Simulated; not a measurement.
# SmC3N3, PBEsol: a self-consistent calculation at fixed positions

Program: an electronic-structure code (development build), plane waves with its own PAW datasets. The system is an isolated atom, molecule or cluster in a periodic box.

## Input

Lengths are in Å, energies in eV and positions fractional. Keys for the starting density, mixing and convergence are left out.

```yaml
crystal:
  lattice:
    - [11.778778, 0.0, 0.0]
    - [0.0, 16.622332, 0.0]
    - [0.0, 0.0, 15.909699]
  atoms:
    - { symbol: Sm, position: [0.505296034, 0.520769153, 0.541733201], spin: 5 }
    - { symbol: C, position: [0.507993163, 0.365136626, 0.598810716] }
    - { symbol: "N", position: [0.501168934, 0.30018035, 0.626449403] }
    - { symbol: C, position: [0.446665662, 0.645104834, 0.645494159] }
    - { symbol: "N", position: [0.42361757, 0.69981965, 0.68637385] }
    - { symbol: C, position: [0.554993276, 0.551189712, 0.390715037] }
    - { symbol: "N", position: [0.57638243, 0.560843572, 0.31362615] }
kpoints:
  mp_grid: { grid: [1, 1, 1], shift: [0.0, 0.0, 0.0] }
magnetization:
  spin_polarized: true
scf:
  occupations: { method: fermi_dirac }
hamiltonian:
  pseudopotentials: { kind: paw }
  xc: pbesol
basis:
  ecutwfc: 420
```

## Result

- Free energy: -10013.9216 eV per cell, -1430.5602 eV per atom (its zero depends on the PAW datasets)
- Energy extrapolated to zero smearing: -10013.7513 eV per cell
- Valence electrons: 43
- k-points at the start of the run: 1
- Spin: collinear
- Total spin moment of the cell: about 5.1 μB

Electrons near each atom are the smooth valence density's integral over a sphere (radii in Å: Sm 1.40, C 1.06, N 1.02). The spheres may overlap, only waves up to 11 Å⁻¹ are summed, and the values aren't ionic charges. The spin moments are the program's own, from other spheres that don't overlap.

| Atom | Electrons | Spin moment, μB |
|---|---|---|
| Sm 1 | 13.51 | 5.37 |
| C 2 | 4.50 | -0.03 |
| N 3 | 5.16 | -0.04 |
| C 4 | 4.57 | -0.02 |
| N 5 | 5.21 | -0.03 |
| C 6 | 4.21 | -0.02 |
| N 7 | 4.93 | -0.03 |

Long-wave Fourier components of the smooth valence density, as its integral over the cell times exp(-iG·r), in electrons:

| h k l | d, Å | Re | Im |
|---|---|---|---|
| 0 1 0 | 16.622 | -31.4 | 5.26 |
| 0 0 1 | 15.910 | -30.5 | 10.4 |
| 1 0 0 | 11.779 | -39.8 | 0.75 |
| 0 1 1 | 11.493 | 24.0 | -4.44 |
| 0 1 -1 | 11.493 | 23.4 | 1.47 |
| 1 1 0 | 9.611 | 31.3 | -6.59 |
| 1 -1 0 | 9.611 | 27.2 | 1.59 |
| 1 0 1 | 9.467 | 34.5 | -10.9 |
| 1 0 -1 | 9.467 | 22.8 | 9.17 |
| 0 2 0 | 8.311 | 10.4 | -9.12 |
| 1 1 1 | 8.226 | -27.7 | 9.67 |
| 1 1 -1 | 8.226 | -18.8 | -4.53 |
| 1 -1 1 | 8.226 | -24.6 | -0.12 |
| 1 -1 -1 | 8.226 | -18.3 | 1.29 |

This state isn't known to be the ground state.
